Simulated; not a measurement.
# Te4Ag6Cs2, PBE: a self-consistent calculation at fixed positions

Program: an electronic-structure code (development build), plane waves with its own PAW datasets. The cell is a known structure type with other elements put in, then strained and with its atoms displaced. It was generated, and needn't be a real material.

## Input

Lengths are in Å, energies in eV and positions fractional. Keys for the starting density, mixing and convergence are left out.

```yaml
crystal:
  lattice:
    - [4.899844, 0.081271, -0.143431]
    - [0.084098, 5.098857, 0.046756]
    - [-0.481742, 0.151762, 16.271626]
  atoms:
    - { symbol: Te, position: [0.987005, 0.489026, 0.100111] }
    - { symbol: Te, position: [0.480641, 0.546835, 0.620305] }
    - { symbol: Te, position: [0.981928, 0.519237, 0.86781] }
    - { symbol: Te, position: [0.494768, 0.488272, 0.359219] }
    - { symbol: Ag, position: [0.90886, 0.046887, 0.311259] }
    - { symbol: Ag, position: [0.550635, 0.007386, 0.788985] }
    - { symbol: Ag, position: [0.028389, 0.020883, 0.678202] }
    - { symbol: Ag, position: [0.511072, 0.997974, 0.183082] }
    - { symbol: Ag, position: [0.501945, 0.46368, 0.009822] }
    - { symbol: Ag, position: [0.983844, 0.490893, 0.498427] }
    - { symbol: Cs, position: [0.004232, 0.002616, 0.99089] }
    - { symbol: Cs, position: [0.501308, 0.977636, 0.476077] }
kpoints:
  mp_grid: { grid: [4, 4, 2], shift: [0.5, 0.5, 0.0] }
magnetization:
  spin_polarized: false
scf:
  occupations: { method: fermi_dirac }
  lower_state_search: "off"
hamiltonian:
  pseudopotentials: { kind: paw }
  xc: pbe
basis:
  ecutwfc: 420
```

## Result

- Free energy: -84799.9467 eV per cell, -7066.6622 eV per atom (its zero depends on the PAW datasets)
- Energy extrapolated to zero smearing: -84799.8757 eV per cell
- Valence electrons: 196
- k-points at the start of the run: 16
- Spin: not polarised

Electrons near each atom are the smooth valence density's integral over a sphere (radii in Å: Te 1.40, Ag 1.40, Cs 1.40). The spheres may overlap, only waves up to 11 Å⁻¹ are summed, and the values aren't ionic charges.

| Atom | Electrons |
|---|---|
| Te 1 | 14.08 |
| Te 2 | 13.97 |
| Te 3 | 13.99 |
| Te 4 | 14.01 |
| Ag 5 | 17.80 |
| Ag 6 | 17.75 |
| Ag 7 | 17.75 |
| Ag 8 | 17.76 |
| Ag 9 | 17.94 |
| Ag 10 | 17.85 |
| Cs 11 | 6.81 |
| Cs 12 | 6.78 |

Long-wave Fourier components of the smooth valence density, as its integral over the cell times exp(-iG·r), in electrons:

| h k l | d, Å | Re | Im |
|---|---|---|---|
| 0 0 1 | 16.248 | -1.04 | -0.58 |
| 0 0 2 | 8.124 | -0.22 | -4.82 |
| 0 0 3 | 5.416 | 10.2 | -9.90 |
| 0 1 0 | 5.096 | -7.84 | -7.80 |
| 1 0 0 | 4.891 | -2.04 | 14.3 |
| 0 1 1 | 4.890 | -10.2 | -1.61 |
| 0 1 -1 | 4.835 | 2.95 | -3.97 |
| 1 0 -1 | 4.762 | -13.7 | -5.32 |
| 1 0 1 | 4.609 | 0.26 | 7.70 |
| 0 1 2 | 4.356 | -61.8 | -1.93 |
| 1 0 -2 | 4.305 | 19.9 | -11.0 |
| 0 1 -2 | 4.279 | -68.5 | 4.35 |
| 1 0 2 | 4.085 | -1.97 | -3.79 |
| 0 0 4 | 4.062 | -1.54 | -12.1 |

This state isn't known to be the ground state.
